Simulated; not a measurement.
# YOs2Si2, HSE06: a self-consistent calculation at fixed positions

Program: an electronic-structure code (development build), plane waves with its own PAW datasets. The cell is strained, with displaced atoms. It was generated, and needn't be a real material.

## Input

Lengths are in Å, energies in eV and positions fractional. Keys for the starting density, mixing and convergence are left out.

```yaml
crystal:
  lattice:
    - [-0.042311, 4.110787, -0.044184]
    - [4.126629, -0.042311, -0.099422]
    - [2.15865, 2.086008, -4.743173]
  atoms:
    - { symbol: "Y", position: [0.994374, 0.004601, 0.01492] }
    - { symbol: Os, position: [0.741191, 0.223004, 0.498288], spin: 2.0 }
    - { symbol: Os, position: [0.271758, 0.766761, 0.479545], spin: 2.0 }
    - { symbol: Si, position: [0.377852, 0.391724, 0.217736] }
    - { symbol: Si, position: [0.546318, 0.606777, 0.783971] }
kpoints:
  mp_grid: { grid: [5, 5, 4], shift: [0, 0, 0] }
magnetization:
  spin_polarized: true
scf:
  occupations: { method: fermi_dirac, width: 0.0125 }
hamiltonian:
  pseudopotentials: { kind: paw }
  xc: hse06
basis:
  ecutwfc: 420
```

## Result

- Free energy: -27897.5215 eV per cell, -5579.5043 eV per atom (its zero depends on the PAW datasets)
- Energy extrapolated to zero smearing: -27897.5213 eV per cell
- Valence electrons: 51
- k-points at the start of the run: 51
- Spin: collinear
- Total spin moment of the cell: about 0.5 μB

Electrons near each atom are the smooth valence density's integral over a sphere (radii in Å: Y 1.40, Os 1.40, Si 1.40). The spheres may overlap, only waves up to 11 Å⁻¹ are summed, and the values aren't ionic charges. The spin moments are the program's own, from other spheres that don't overlap.

| Atom | Electrons | Spin moment, μB |
|---|---|---|
| Y 1 | 8.96 | 0.02 |
| Os 2 | 15.14 | 0.18 |
| Os 3 | 15.19 | 0.17 |
| Si 4 | 4.41 | 0.00 |
| Si 5 | 4.35 | 0.00 |

Long-wave Fourier components of the smooth valence density, as its integral over the cell times exp(-iG·r), in electrons:

| h k l | d, Å | Re | Im |
|---|---|---|---|
| 0 0 1 | 4.666 | -16.3 | -2.50 |
| 0 1 1 | 3.841 | 2.00 | -1.02 |
| 1 0 1 | 3.793 | 5.06 | -0.94 |
| 1 0 0 | 3.730 | 1.40 | -0.41 |
| 0 1 0 | 3.704 | 6.79 | -0.11 |
| 1 -1 0 | 2.942 | -10.7 | 2.19 |
| 1 1 1 | 2.880 | -10.3 | -0.99 |
| 0 1 2 | 2.544 | 4.95 | -0.84 |
| 1 -1 -1 | 2.510 | 19.1 | -1.36 |
| 1 0 2 | 2.508 | 4.99 | -0.44 |
| 1 1 2 | 2.508 | 18.6 | 1.16 |
| 1 -1 1 | 2.467 | 18.3 | -0.18 |
| 1 0 -1 | 2.454 | 6.43 | 0.33 |
| 0 1 -1 | 2.426 | 1.57 | 0.35 |

This state isn't known to be the ground state.
